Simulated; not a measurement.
# Co2In4S8, r2SCAN: a self-consistent calculation at fixed positions

Program: an electronic-structure code (development build), plane waves with its own PAW datasets. The cell is a known structure type with other elements put in, at an estimated volume. It was generated, and needn't be a real material.

## Input

Lengths are in Å, energies in eV and positions fractional. Keys for the starting density, mixing and convergence are left out.

```yaml
crystal:
  lattice:
    - [0.0, 5.306679, 5.306679]
    - [5.306679, 0.0, 5.306679]
    - [5.306679, 5.306679, 0.0]
  atoms:
    - { symbol: Co, position: [0.0, 0.0, 0.0] }
    - { symbol: Co, position: [0.25, 0.25, 0.25] }
    - { symbol: In, position: [0.625, 0.625, 0.625] }
    - { symbol: In, position: [0.125, 0.625, 0.625] }
    - { symbol: In, position: [0.625, 0.625, 0.125] }
    - { symbol: In, position: [0.625, 0.125, 0.625] }
    - { symbol: S, position: [0.384, 0.384, 0.384] }
    - { symbol: S, position: [0.402, 0.866, 0.866] }
    - { symbol: S, position: [0.384, 0.384, 0.848] }
    - { symbol: S, position: [0.866, 0.402, 0.866] }
    - { symbol: S, position: [0.848, 0.384, 0.384] }
    - { symbol: S, position: [0.866, 0.866, 0.866] }
    - { symbol: S, position: [0.384, 0.848, 0.384] }
    - { symbol: S, position: [0.866, 0.866, 0.402] }
kpoints:
  mp_grid: { grid: [3, 3, 3], shift: [0.0, 0.0, 0.0] }
magnetization:
  spin_polarized: false
scf:
  occupations: { method: gaussian, width: 0.0964 }
  lower_state_search: "off"
hamiltonian:
  pseudopotentials: { kind: paw }
  xc: r2scan
basis:
  ecutwfc: 500
```

## Result

- Free energy: -39961.3261 eV per cell, -2854.3804 eV per atom (its zero depends on the PAW datasets)
- Energy extrapolated to zero smearing: -39961.2851 eV per cell
- Valence electrons: 134
- k-points at the start of the run: 4
- Spin: not polarised

Electrons near each atom are the smooth valence density's integral over a sphere (radii in Å: Co 1.39, In 1.40, S 1.32). The spheres may overlap, only waves up to 11 Å⁻¹ are summed, and the values aren't ionic charges.

| Atom | Electrons |
|---|---|
| Co 1 | 16.14 |
| Co 2 | 16.14 |
| In 3 | 11.50 |
| In 4 | 11.50 |
| In 5 | 11.50 |
| In 6 | 11.50 |
| S 7 | 5.39 |
| S 8 | 5.39 |
| S 9 | 5.39 |
| S 10 | 5.39 |
| S 11 | 5.39 |
| S 12 | 5.39 |
| S 13 | 5.39 |
| S 14 | 5.39 |

Long-wave Fourier components of the smooth valence density, as its integral over the cell times exp(-iG·r), in electrons:

| h k l | d, Å | Re | Im |
|---|---|---|---|
| 0 0 1 | 6.128 | -2.39 | 2.39 |
| 0 1 0 | 6.128 | -2.39 | 2.39 |
| 1 0 0 | 6.128 | -2.39 | 2.39 |
| 1 1 1 | 6.128 | -2.39 | -2.39 |
| 0 1 -1 | 3.752 | 27.8 | 0.00 |
| 1 0 -1 | 3.752 | 27.8 | 0.00 |
| 1 1 2 | 3.752 | 27.8 | 0.00 |
| 1 2 1 | 3.752 | 27.8 | 0.00 |
| 1 -1 0 | 3.752 | 27.8 | 0.00 |
| 2 1 1 | 3.752 | 27.8 | 0.00 |
| 0 1 2 | 3.200 | 23.6 | 23.6 |
| 0 2 1 | 3.200 | 23.6 | 23.6 |
| 1 0 2 | 3.200 | 23.6 | 23.6 |
| 1 1 -1 | 3.200 | 23.6 | -23.6 |

This state isn't known to be the ground state.
